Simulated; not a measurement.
# Lu3SiGa2Cd3, r2SCAN: a self-consistent calculation at fixed positions

Program: an electronic-structure code (development build), plane waves with its own PAW datasets. The cell is a known structure type with other elements put in, at an estimated volume. It was generated, and needn't be a real material.

## Input

Lengths are in Å, energies in eV and positions fractional. Keys for the starting density, mixing and convergence are left out.

```yaml
crystal:
  lattice:
    - [3.584465, 6.208473, 0.0]
    - [-3.584465, 6.208473, 0.0]
    - [0.0, 0.0, 4.374955]
  atoms:
    - { symbol: Lu, position: [0.566, 0.434, 0.5] }
    - { symbol: Lu, position: [0.434, 0.0, 0.5] }
    - { symbol: Lu, position: [0.0, 0.566, 0.5] }
    - { symbol: Si, position: [0.0, 0.0, 0.5] }
    - { symbol: Ga, position: [0.3333, 0.3334, 0.0] }
    - { symbol: Ga, position: [0.6667, 0.6666, 0.0] }
    - { symbol: Cd, position: [0.249, 0.751, 0.0] }
    - { symbol: Cd, position: [0.751, 0.0, 0.0] }
    - { symbol: Cd, position: [0.0, 0.249, 0.0] }
kpoints:
  mp_grid: { grid: [3, 3, 4], shift: [0.0, 0.0, 0.0] }
magnetization:
  spin_polarized: false
scf:
  occupations: { method: fermi_dirac }
  lower_state_search: "off"
hamiltonian:
  pseudopotentials: { kind: paw }
  xc: r2scan
basis:
  ecutwfc: 500
```

## Result

- Free energy: -77259.1448 eV per cell, -8584.3494 eV per atom (its zero depends on the PAW datasets)
- Energy extrapolated to zero smearing: -77259.0915 eV per cell
- Valence electrons: 165
- k-points at the start of the run: 12
- Spin: not polarised

Electrons near each atom are the smooth valence density's integral over a sphere (radii in Å: Lu 1.40, Si 1.40, Ga 1.40, Cd 1.40). The spheres may overlap, only waves up to 11 Å⁻¹ are summed, and the values aren't ionic charges.

| Atom | Electrons |
|---|---|
| Lu 1 | 22.79 |
| Lu 2 | 22.79 |
| Lu 3 | 22.79 |
| Si 4 | 3.23 |
| Ga 5 | 12.20 |
| Ga 6 | 12.20 |
| Cd 7 | 18.86 |
| Cd 8 | 18.86 |
| Cd 9 | 18.86 |

Long-wave Fourier components of the smooth valence density, as its integral over the cell times exp(-iG·r), in electrons:

| h k l | d, Å | Re | Im |
|---|---|---|---|
| 0 1 0 | 6.208 | -9.26 | 0.00 |
| 1 0 0 | 6.208 | -9.25 | 0.00 |
| 1 1 0 | 6.208 | -9.25 | 0.00 |
| 0 0 1 | 4.375 | 7.16 | 0.00 |
| 1 2 0 | 3.584 | -14.7 | 0.72 |
| 1 -1 0 | 3.584 | -14.7 | 0.72 |
| 2 1 0 | 3.584 | -14.7 | -0.72 |
| 0 1 1 | 3.576 | 19.1 | 0.00 |
| 0 1 -1 | 3.576 | 19.1 | 0.00 |
| 1 0 1 | 3.576 | 19.1 | 0.00 |
| 1 0 -1 | 3.576 | 19.1 | 0.00 |
| 1 1 1 | 3.576 | 19.1 | 0.00 |
| 1 1 -1 | 3.576 | 19.1 | 0.00 |
| 0 2 0 | 3.104 | 19.0 | 0.00 |

This state isn't known to be the ground state.
